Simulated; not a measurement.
# Ho3Ag3In3, PBEsol +U: a self-consistent calculation at fixed positions

Program: an electronic-structure code (development build), plane waves with its own PAW datasets. The cell is a known structure type with other elements put in, then strained and with its atoms displaced. It was generated, and needn't be a real material.

## Input

Lengths are in Å, energies in eV and positions fractional. Keys for the starting density, mixing and convergence are left out.

```yaml
crystal:
  lattice:
    - [7.294135, 0.04188, 0.011507]
    - [-3.610798, 6.255519, -0.019396]
    - [0.006798, -0.009307, 4.40936]
  atoms:
    - { symbol: Ho, position: [0.604383, 0.009884, 0.010022] }
    - { symbol: Ho, position: [0.408264, 0.413295, 0.01062] }
    - { symbol: Ho, position: [0.999459, 0.573039, 0.018661] }
    - { symbol: Ag, position: [0.340556, 0.656135, 0.474209] }
    - { symbol: Ag, position: [0.668678, 0.350193, 0.467447] }
    - { symbol: Ag, position: [0.013542, 0.005107, 0.023326] }
    - { symbol: In, position: [0.250165, 0.010902, 0.522037] }
    - { symbol: In, position: [0.786745, 0.755329, 0.513733] }
    - { symbol: In, position: [0.000858, 0.246817, 0.517934] }
kpoints:
  mp_grid: { grid: [3, 3, 4], shift: [0.0, 0.0, 0.5] }
magnetization:
  spin_polarized: false
scf:
  occupations: { method: fermi_dirac }
hamiltonian:
  pseudopotentials: { kind: paw }
  xc: pbesol
  hubbard:
    projectors: all-electron-ortho-atomic
    sites: [{ species: Ag, l: d, u_eff: 4.37 }]
basis:
  ecutwfc: 420
```

## Result

- Free energy: -72762.3342 eV per cell, -8084.7038 eV per atom (its zero depends on the PAW datasets)
- Energy extrapolated to zero smearing: -72761.2708 eV per cell
- Valence electrons: 159
- k-points at the start of the run: 18
- Spin: not polarised

Electrons near each atom are the smooth valence density's integral over a sphere (radii in Å: Ho 1.40, Ag 1.40, In 1.40). The spheres may overlap, only waves up to 11 Å⁻¹ are summed, and the values aren't ionic charges.

| Atom | Electrons |
|---|---|
| Ho 1 | 18.91 |
| Ho 2 | 18.96 |
| Ho 3 | 18.95 |
| Ag 4 | 18.23 |
| Ag 5 | 18.31 |
| Ag 6 | 18.34 |
| In 7 | 11.59 |
| In 8 | 11.62 |
| In 9 | 11.62 |

Eigenvalues of the Hubbard occupation matrices (for one spin):

- Ag 4 4d: 0.98 0.98 0.98 0.98 0.98
- Ag 5 4d: 0.97 0.98 0.98 0.98 0.98
- Ag 6 4d: 0.97 0.97 0.98 0.98 0.98

Long-wave Fourier components of the smooth valence density, as its integral over the cell times exp(-iG·r), in electrons:

| h k l | d, Å | Re | Im |
|---|---|---|---|
| 1 0 0 | 6.338 | 1.60 | -0.04 |
| 0 1 0 | 6.276 | -4.67 | -3.49 |
| 1 -1 0 | 6.275 | 1.74 | -0.27 |
| 0 0 1 | 4.409 | 5.19 | -8.78 |
| 1 1 0 | 3.647 | 15.1 | 12.1 |
| 2 -1 0 | 3.647 | 16.3 | -16.8 |
| 1 0 1 | 3.621 | 9.07 | 1.33 |
| 1 0 -1 | 3.619 | 7.20 | -1.84 |
| 1 -1 1 | 3.616 | 4.77 | 5.22 |
| 0 1 -1 | 3.615 | 9.63 | -6.10 |
| 1 -2 0 | 3.611 | 16.0 | 10.3 |
| 0 1 1 | 3.601 | 9.66 | 1.27 |
| 1 -1 -1 | 3.599 | 5.75 | 0.65 |
| 2 0 0 | 3.169 | 16.8 | 1.35 |

This state isn't known to be the ground state.
